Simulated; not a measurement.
# Pt2Sn2, r2SCAN: a self-consistent calculation at fixed positions

Program: an electronic-structure code (development build), plane waves with its own PAW datasets. The cell is a known structure type with other elements put in, then strained and with its atoms displaced. It was generated, and needn't be a real material.

## Input

Lengths are in Å, energies in eV and positions fractional. Keys for the starting density, mixing and convergence are left out.

```yaml
crystal:
  lattice:
    - [4.164789, 0.011301, -0.030401]
    - [-2.072608, 3.650581, -0.016807]
    - [-0.03868, -0.047023, 5.262482]
  atoms:
    - { symbol: Pt, position: [0.949368, 0.959524, 0.001322] }
    - { symbol: Pt, position: [0.07367, 0.051788, 0.552864] }
    - { symbol: Sn, position: [0.310597, 0.644565, 0.237811] }
    - { symbol: Sn, position: [0.647274, 0.288905, 0.711721] }
kpoints:
  mp_grid: { grid: [5, 5, 4], shift: [0.5, 0.0, 0.5] }
magnetization:
  spin_polarized: false
scf:
  occupations: { method: gaussian, width: 0.0385 }
  lower_state_search: "off"
hamiltonian:
  pseudopotentials: { kind: paw }
  xc: r2scan
basis:
  ecutwfc: 500
```

## Result

- Free energy: -37151.2181 eV per cell, -9287.8045 eV per atom (its zero depends on the PAW datasets)
- Energy extrapolated to zero smearing: -37151.2174 eV per cell
- Valence electrons: 64
- k-points at the start of the run: 50
- Spin: not polarised

Electrons near each atom are the smooth valence density's integral over a sphere (radii in Å: Pt 1.40, Sn 1.40). The spheres may overlap, only waves up to 11 Å⁻¹ are summed, and the values aren't ionic charges.

| Atom | Electrons |
|---|---|
| Pt 1 | 17.25 |
| Pt 2 | 17.53 |
| Sn 3 | 12.28 |
| Sn 4 | 12.66 |

Long-wave Fourier components of the smooth valence density, as its integral over the cell times exp(-iG·r), in electrons:

| h k l | d, Å | Re | Im |
|---|---|---|---|
| 0 0 1 | 5.261 | -0.98 | 4.52 |
| 0 1 0 | 3.656 | 16.3 | -2.61 |
| 1 0 0 | 3.627 | 14.2 | -2.95 |
| 1 -1 0 | 3.611 | 14.5 | -0.11 |
| 0 1 -1 | 3.027 | -14.4 | 2.14 |
| 1 0 -1 | 3.016 | 14.3 | 4.64 |
| 1 -1 -1 | 2.982 | -12.0 | 1.62 |
| 0 1 1 | 2.978 | 16.0 | 14.7 |
| 1 -1 1 | 2.972 | 15.0 | 6.67 |
| 1 0 1 | 2.957 | -9.95 | 7.25 |
| 0 0 2 | 2.631 | 3.43 | -10.5 |
| 0 1 -2 | 2.153 | 20.4 | 3.64 |
| 1 0 -2 | 2.151 | 17.8 | 3.03 |
| 1 -1 -2 | 2.130 | 20.5 | 1.12 |

This state isn't known to be the ground state.
